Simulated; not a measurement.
# Ti2O4, a composed functional: a self-consistent calculation at fixed positions

Program: an electronic-structure code (development build), plane waves with its own PAW datasets. The cell is strained, with displaced atoms. It was generated, and needn't be a real material.

## Input

Lengths are in Å, energies in eV and positions fractional. Keys for the starting density, mixing and convergence are left out.

```yaml
crystal:
  lattice:
    - [-1.87931162, 1.86527054, 4.84981461]
    - [1.88801891, -2.02667015, 4.91742808]
    - [1.91370527, 2.0610638, -4.91396713]
  atoms:
    - { symbol: Ti, position: [0.01003722, 0.01207133, 0.02749311], spin: 1.0 }
    - { symbol: Ti, position: [0.72661749, 0.25267156, 0.48319406], spin: 1.0 }
    - { symbol: O, position: [0.19312816, 0.16359726, 0.00554797], spin: 0.0 }
    - { symbol: O, position: [0.97890624, 0.45147464, 0.55163638], spin: 0.0 }
    - { symbol: O, position: [0.58859703, 0.05003358, 0.50354639], spin: 0.0 }
    - { symbol: O, position: [0.81612833, 0.81701606, 0.99563778], spin: 0.0 }
kpoints:
  mp_grid: { grid: [3, 3, 4], shift: [0, 0, 0] }
magnetization:
  spin_polarized: true
scf:
  occupations: { method: fermi_dirac, width: 0.0455 }
hamiltonian:
  pseudopotentials: { kind: paw }
  xc:
    exchange: pbe
    correlation: pbe
    exx: { coeff: 0.115, omega: 0.246 }
basis:
  ecutwfc: 420
```

## Result

The hybrid ran on the mesh above. Its free energy and density were then corrected to a 5×5×6 mesh, by adding the change that a PBE run showed between the two meshes.

- Free energy: -7274.3720 eV per cell, -1212.3953 eV per atom (its zero depends on the PAW datasets)
- Valence electrons: 48
- k-points at the start of the run: 19
- Spin: collinear, with every site's spin moment under 0.01 μB

Electrons near each atom are the smooth valence density's integral over a sphere (radii in Å: Ti 1.40, O 0.95). The spheres may overlap, only waves up to 11 Å⁻¹ are summed, and the values aren't ionic charges.

| Atom | Electrons |
|---|---|
| Ti 1 | 12.52 |
| Ti 2 | 12.08 |
| O 3 | 5.85 |
| O 4 | 5.82 |
| O 5 | 5.80 |
| O 6 | 5.86 |

Long-wave Fourier components of the smooth valence density, as its integral over the cell times exp(-iG·r), in electrons:

| h k l | d, Å | Re | Im |
|---|---|---|---|
| 1 1 -1 | 4.882 | 0.81 | -0.50 |
| 0 1 -1 | 3.683 | 13.3 | 13.7 |
| 1 0 0 | 3.600 | 11.3 | 10.6 |
| 0 1 0 | 3.545 | 12.4 | -11.3 |
| 1 0 -1 | 3.540 | 12.0 | -11.9 |
| 0 0 1 | 2.755 | 0.16 | -0.46 |
| 1 -1 0 | 2.706 | 0.21 | -0.03 |
| 1 2 -2 | 2.547 | -3.34 | 1.46 |
| 1 2 -1 | 2.475 | -2.06 | -2.01 |
| 2 1 -2 | 2.469 | -2.67 | -0.74 |
| 2 1 -1 | 2.466 | 1.34 | 0.80 |
| 2 2 -2 | 2.441 | 9.74 | 0.60 |
| 1 1 -2 | 2.422 | 2.83 | -0.02 |
| 0 2 -1 | 2.392 | 2.32 | -2.10 |

This state isn't known to be the ground state.
